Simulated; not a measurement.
# CaAuZn, a composed functional: a self-consistent calculation at fixed positions

Program: an electronic-structure code (development build), plane waves with its own PAW datasets. The cell is a known structure type with other elements put in, then strained and with its atoms displaced. It was generated, and needn't be a real material.

## Input

Lengths are in Å, energies in eV and positions fractional. Keys for the starting density, mixing and convergence are left out.

```yaml
crystal:
  lattice:
    - [0.082483, 2.869687, 3.118273]
    - [3.069592, -0.059408, 3.260163]
    - [2.972565, 2.91455, 0.03762]
  atoms:
    - { symbol: Ca, position: [0.047856, 0.975501, 0.998865] }
    - { symbol: Au, position: [0.253146, 0.266121, 0.23586] }
    - { symbol: Zn, position: [0.501181, 0.489874, 0.511728] }
kpoints:
  mp_grid: { grid: [5, 5, 5], shift: [0.5, 0.0, 0.5] }
magnetization:
  spin_polarized: false
scf:
  occupations: { method: fermi_dirac }
  lower_state_search: "off"
hamiltonian:
  pseudopotentials: { kind: paw }
  xc: { exchange: { rpw86: 0.38, rpbe: 0.62 }, correlation: lyp }
basis:
  ecutwfc: 420
```

## Result

- Free energy: -18335.3013 eV per cell, -6111.7671 eV per atom (its zero depends on the PAW datasets)
- Energy extrapolated to zero smearing: -18335.2810 eV per cell
- Valence electrons: 41
- k-points at the start of the run: 63
- Spin: not polarised

Electrons near each atom are the smooth valence density's integral over a sphere (radii in Å: Ca 1.40, Au 1.40, Zn 1.40). The spheres may overlap, only waves up to 11 Å⁻¹ are summed, and the values aren't ionic charges.

| Atom | Electrons |
|---|---|
| Ca 1 | 8.95 |
| Au 2 | 18.27 |
| Zn 3 | 11.55 |

Long-wave Fourier components of the smooth valence density, as its integral over the cell times exp(-iG·r), in electrons:

| h k l | d, Å | Re | Im |
|---|---|---|---|
| 0 1 0 | 3.595 | -4.18 | -13.0 |
| 1 1 1 | 3.504 | -2.40 | 12.5 |
| 0 0 1 | 3.451 | -1.57 | -12.3 |
| 1 0 0 | 3.386 | -3.29 | -14.7 |
| 1 1 0 | 3.165 | 2.35 | 1.11 |
| 0 1 1 | 2.976 | 2.33 | 0.95 |
| 1 0 1 | 2.921 | 2.19 | -3.04 |
| 1 2 1 | 2.234 | 19.4 | -0.72 |
| 0 1 -1 | 2.184 | 18.7 | 0.01 |
| 2 1 1 | 2.111 | 17.8 | -2.24 |
| 1 0 -1 | 2.108 | 17.9 | -1.57 |
| 1 -1 0 | 2.088 | 17.5 | -1.55 |
| 1 1 2 | 2.081 | 17.8 | -0.68 |
| 1 2 0 | 1.935 | -1.26 | 5.69 |

This state isn't known to be the ground state.
